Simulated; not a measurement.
# Sb3Mg, PBE: a self-consistent calculation at fixed positions

Program: an electronic-structure code (development build), plane waves with its own PAW datasets. The system is an isolated atom, molecule or cluster in a periodic box.

## Input

Lengths are in Å, energies in eV and positions fractional. Keys for the starting density, mixing and convergence are left out.

```yaml
crystal:
  lattice:
    - [15.643118, 0.0, 0.0]
    - [0.0, 15.643118, 0.0]
    - [0.0, 0.0, 15.643118]
  atoms:
    - { symbol: Sb, position: [0.347829513, 0.412109163, 0.558241651] }
    - { symbol: Mg, position: [0.5, 0.5, 0.5] }
    - { symbol: Sb, position: [0.652231368, 0.412109163, 0.558241651] }
    - { symbol: Sb, position: [0.50003044, 0.67572895, 0.558241651] }
kpoints:
  mp_grid: { grid: [1, 1, 1], shift: [0.0, 0.0, 0.0] }
magnetization:
  spin_polarized: false
scf:
  occupations: { method: fermi_dirac }
  lower_state_search: "off"
hamiltonian:
  pseudopotentials: { kind: paw }
  xc: pbe
basis:
  ecutwfc: 420
```

## Result

- Free energy: -21369.6879 eV per cell, -5342.4220 eV per atom (its zero depends on the PAW datasets)
- Energy extrapolated to zero smearing: -21369.4262 eV per cell
- Valence electrons: 55
- k-points at the start of the run: 1
- Spin: not polarised

Electrons near each atom are the smooth valence density's integral over a sphere (radii in Å: Sb 1.40, Mg 1.40). The spheres may overlap, only waves up to 11 Å⁻¹ are summed, and the values aren't ionic charges.

| Atom | Electrons |
|---|---|
| Sb 1 | 12.84 |
| Mg 2 | 8.80 |
| Sb 3 | 12.84 |
| Sb 4 | 12.84 |

Long-wave Fourier components of the smooth valence density, as its integral over the cell times exp(-iG·r), in electrons:

| h k l | d, Å | Re | Im |
|---|---|---|---|
| 0 0 1 | 15.643 | -50.7 | 15.8 |
| 0 1 0 | 15.643 | -41.3 | -2.28 |
| 1 0 0 | 15.643 | -41.3 | 0.01 |
| 0 1 1 | 11.061 | 39.1 | -9.00 |
| 0 1 -1 | 11.061 | 37.5 | 13.1 |
| 1 0 1 | 11.061 | 38.3 | -11.1 |
| 1 0 -1 | 11.061 | 38.3 | 11.1 |
| 1 1 0 | 11.061 | 30.0 | -4.11 |
| 1 -1 0 | 11.061 | 30.0 | 4.11 |
| 1 1 1 | 9.032 | -26.6 | 11.0 |
| 1 1 -1 | 9.032 | -29.5 | -3.46 |
| 1 -1 1 | 9.032 | -29.5 | 3.47 |
| 1 -1 -1 | 9.032 | -26.6 | -10.9 |
| 0 0 2 | 7.822 | 39.6 | -27.4 |

This state isn't known to be the ground state.
